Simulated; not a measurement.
# Pt2YSi2, a composed functional: a self-consistent calculation at fixed positions

Program: an electronic-structure code (development build), plane waves with its own PAW datasets. The cell is a known structure type with other elements put in, at an estimated volume. It was generated, and needn't be a real material.

## Input

Lengths are in Å, energies in eV and positions fractional. Keys for the starting density, mixing and convergence are left out.

```yaml
crystal:
  lattice:
    - [0.0, 4.073009, 0.0]
    - [4.073009, 0.0, 0.0]
    - [2.036505, 2.036505, -5.011532]
  atoms:
    - { symbol: Pt, position: [0.75, 0.25, 0.5] }
    - { symbol: Pt, position: [0.25, 0.75, 0.5] }
    - { symbol: "Y", position: [0.0, 0.0, 0.0] }
    - { symbol: Si, position: [0.375, 0.375, 0.25] }
    - { symbol: Si, position: [0.625, 0.625, 0.75] }
kpoints:
  mp_grid: { grid: [3, 3, 3], shift: [0, 0, 0] }
magnetization:
  spin_polarized: false
scf:
  occupations: { method: fermi_dirac, width: 0.0122 }
hamiltonian:
  pseudopotentials: { kind: paw }
  xc: { exchange: pbesol, correlation: pbesol, exx: { coeff: 0.209 } }
basis:
  ecutwfc: 420
```

## Result

The hybrid ran on the mesh above. Its free energy and density were then corrected to a 5×5×4 mesh, by adding the change that a PBEsol run showed between the two meshes.

- Free energy: -29897.4282 eV per cell, -5979.4856 eV per atom (its zero depends on the PAW datasets)
- Valence electrons: 55
- k-points at the start of the run: 6
- Spin: not polarised

Electrons near each atom are the smooth valence density's integral over a sphere (radii in Å: Pt 1.40, Y 1.40, Si 1.40). The spheres may overlap, only waves up to 11 Å⁻¹ are summed, and the values aren't ionic charges.

| Atom | Electrons |
|---|---|
| Pt 1 | 17.42 |
| Pt 2 | 17.42 |
| Y 3 | 8.81 |
| Si 4 | 3.96 |
| Si 5 | 3.96 |

Long-wave Fourier components of the smooth valence density, as its integral over the cell times exp(-iG·r), in electrons:

| h k l | d, Å | Re | Im |
|---|---|---|---|
| 0 0 1 | 5.011 | -21.7 | 0.00 |
| 0 1 1 | 3.773 | 4.03 | 0.00 |
| 1 0 1 | 3.773 | 4.03 | 0.00 |
| 0 1 0 | 3.773 | 4.03 | 0.00 |
| 1 0 0 | 3.773 | 4.03 | 0.00 |
| 1 1 1 | 2.880 | -14.2 | 0.00 |
| 1 -1 0 | 2.880 | -14.2 | 0.00 |
| 0 1 2 | 2.583 | 5.13 | 0.00 |
| 1 0 2 | 2.583 | 5.13 | 0.00 |
| 0 1 -1 | 2.583 | 5.13 | 0.00 |
| 1 0 -1 | 2.583 | 5.13 | 0.00 |
| 0 0 2 | 2.506 | 20.8 | 0.00 |
| 1 1 2 | 2.497 | 21.8 | 0.00 |
| 1 1 0 | 2.497 | 21.9 | 0.00 |

This state isn't known to be the ground state.
